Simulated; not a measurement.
# Si2EuMo2, PBE: a self-consistent calculation at fixed positions

Program: an electronic-structure code (development build), plane waves with its own PAW datasets. The cell is a known structure type with other elements put in, then strained and with its atoms displaced. It was generated, and needn't be a real material.

## Input

Lengths are in Å, energies in eV and positions fractional. Keys for the starting density, mixing and convergence are left out.

```yaml
crystal:
  lattice:
    - [0.001833, 4.18616, 0.001529]
    - [4.227693, 0.001833, -0.007218]
    - [2.123138, 2.092223, -5.067435]
  atoms:
    - { symbol: Si, position: [0.387372, 0.321568, 0.252503] }
    - { symbol: Si, position: [0.571577, 0.582014, 0.803612] }
    - { symbol: Eu, position: [0.01433, 0.99948, 0.95764] }
    - { symbol: Mo, position: [0.727637, 0.21737, 0.557799] }
    - { symbol: Mo, position: [0.237966, 0.787227, 0.499762] }
kpoints:
  mp_grid: { grid: [5, 5, 4], shift: [0.0, 0.5, 0.5] }
magnetization:
  spin_polarized: false
scf:
  occupations: { method: fermi_dirac }
  lower_state_search: "off"
hamiltonian:
  pseudopotentials: { kind: paw }
  xc: pbe
basis:
  ecutwfc: 420
```

## Result

- Free energy: -19943.8554 eV per cell, -3988.7711 eV per atom (its zero depends on the PAW datasets)
- Energy extrapolated to zero smearing: -19943.4835 eV per cell
- Valence electrons: 53
- k-points at the start of the run: 50
- Spin: not polarised

Electrons near each atom are the smooth valence density's integral over a sphere (radii in Å: Si 1.40, Eu 1.40, Mo 1.40). The spheres may overlap, only waves up to 11 Å⁻¹ are summed, and the values aren't ionic charges.

| Atom | Electrons |
|---|---|
| Si 1 | 4.04 |
| Si 2 | 3.91 |
| Eu 3 | 14.88 |
| Mo 4 | 12.83 |
| Mo 5 | 12.91 |

Long-wave Fourier components of the smooth valence density, as its integral over the cell times exp(-iG·r), in electrons:

| h k l | d, Å | Re | Im |
|---|---|---|---|
| 0 0 1 | 5.065 | -7.85 | 7.42 |
| 0 1 1 | 3.906 | 7.43 | 2.88 |
| 0 1 0 | 3.897 | 13.6 | -0.83 |
| 1 0 0 | 3.870 | 7.82 | -1.57 |
| 1 0 1 | 3.868 | 6.04 | 2.41 |
| 1 1 1 | 2.976 | -3.78 | 3.68 |
| 1 -1 0 | 2.973 | -3.39 | -3.17 |
| 0 1 2 | 2.643 | 6.14 | 5.06 |
| 0 1 -1 | 2.634 | 3.75 | -2.58 |
| 1 0 -1 | 2.629 | 11.1 | -1.94 |
| 1 0 2 | 2.627 | 12.6 | 2.30 |
| 1 1 2 | 2.568 | 19.8 | 0.11 |
| 1 -1 -1 | 2.567 | 20.4 | 1.01 |
| 1 1 0 | 2.564 | 20.6 | 0.51 |

This state isn't known to be the ground state.
